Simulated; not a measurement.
# H5Os3Ca2, PBE: a self-consistent calculation at fixed positions

Program: an electronic-structure code (development build), plane waves with its own PAW datasets. The cell is a known structure type with other elements put in, then strained and with its atoms displaced. It was generated, and needn't be a real material.

## Input

Lengths are in Å, energies in eV and positions fractional. Keys for the starting density, mixing and convergence are left out.

```yaml
crystal:
  lattice:
    - [0.086532, 4.057271, 0.010209]
    - [0.448607, -2.00347, 5.250077]
    - [6.619182, -1.887138, -0.106649]
  atoms:
    - { symbol: H, position: [0.397472, 0.99244, 0.284499] }
    - { symbol: H, position: [0.123888, 0.021606, 0.728039] }
    - { symbol: H, position: [0.510985, 0.027356, 0.899981] }
    - { symbol: H, position: [0.556679, 0.981955, 0.087982] }
    - { symbol: H, position: [0.695798, 0.49287, 0.500753] }
    - { symbol: Os, position: [0.868387, 0.865623, 0.401811] }
    - { symbol: Os, position: [0.618877, 0.138404, 0.596714] }
    - { symbol: Os, position: [0.011712, 0.992377, 0.010533] }
    - { symbol: Ca, position: [0.040578, 0.434684, 0.246229] }
    - { symbol: Ca, position: [0.360376, 0.570701, 0.755445] }
kpoints:
  mp_grid: { grid: [5, 4, 3], shift: [0.0, 0.0, 0.0] }
magnetization:
  spin_polarized: false
scf:
  occupations: { method: tetrahedron }
  lower_state_search: "off"
hamiltonian:
  pseudopotentials: { kind: paw }
  xc: pbe
basis:
  ecutwfc: 420
```

## Result

- Free energy: -37860.6256 eV per cell, -3786.0626 eV per atom (its zero depends on the PAW datasets)
- Valence electrons: 73
- k-points at the start of the run: 31
- Spin: not polarised

Electrons near each atom are the smooth valence density's integral over a sphere (radii in Å: H 0.66, Os 1.40, Ca 1.40). The spheres may overlap, only waves up to 11 Å⁻¹ are summed, and the values aren't ionic charges.

| Atom | Electrons |
|---|---|
| H 1 | 0.55 |
| H 2 | 0.55 |
| H 3 | 0.57 |
| H 4 | 0.58 |
| H 5 | 0.62 |
| Os 6 | 14.54 |
| Os 7 | 14.55 |
| Os 8 | 14.59 |
| Ca 9 | 8.43 |
| Ca 10 | 8.41 |

Long-wave Fourier components of the smooth valence density, as its integral over the cell times exp(-iG·r), in electrons:

| h k l | d, Å | Re | Im |
|---|---|---|---|
| 0 0 1 | 6.638 | -8.29 | -0.98 |
| 0 1 0 | 5.262 | 18.6 | 0.49 |
| 0 1 1 | 4.289 | 5.39 | 0.01 |
| 0 1 -1 | 3.976 | -3.92 | 1.62 |
| 1 0 0 | 3.712 | 10.8 | 8.09 |
| 1 -1 0 | 3.643 | 6.14 | 6.21 |
| 1 -1 -1 | 3.621 | 10.8 | 6.63 |
| 1 0 -1 | 3.582 | 6.52 | 5.08 |
| 0 0 2 | 3.319 | 4.57 | -1.03 |
| 1 0 1 | 2.980 | 12.0 | -27.5 |
| 0 1 2 | 2.911 | 8.75 | -0.84 |
| 1 -1 1 | 2.888 | 6.30 | -2.98 |
| 1 -1 -2 | 2.857 | 11.8 | -24.7 |
| 1 0 -2 | 2.788 | 5.88 | 1.02 |

This state isn't known to be the ground state.
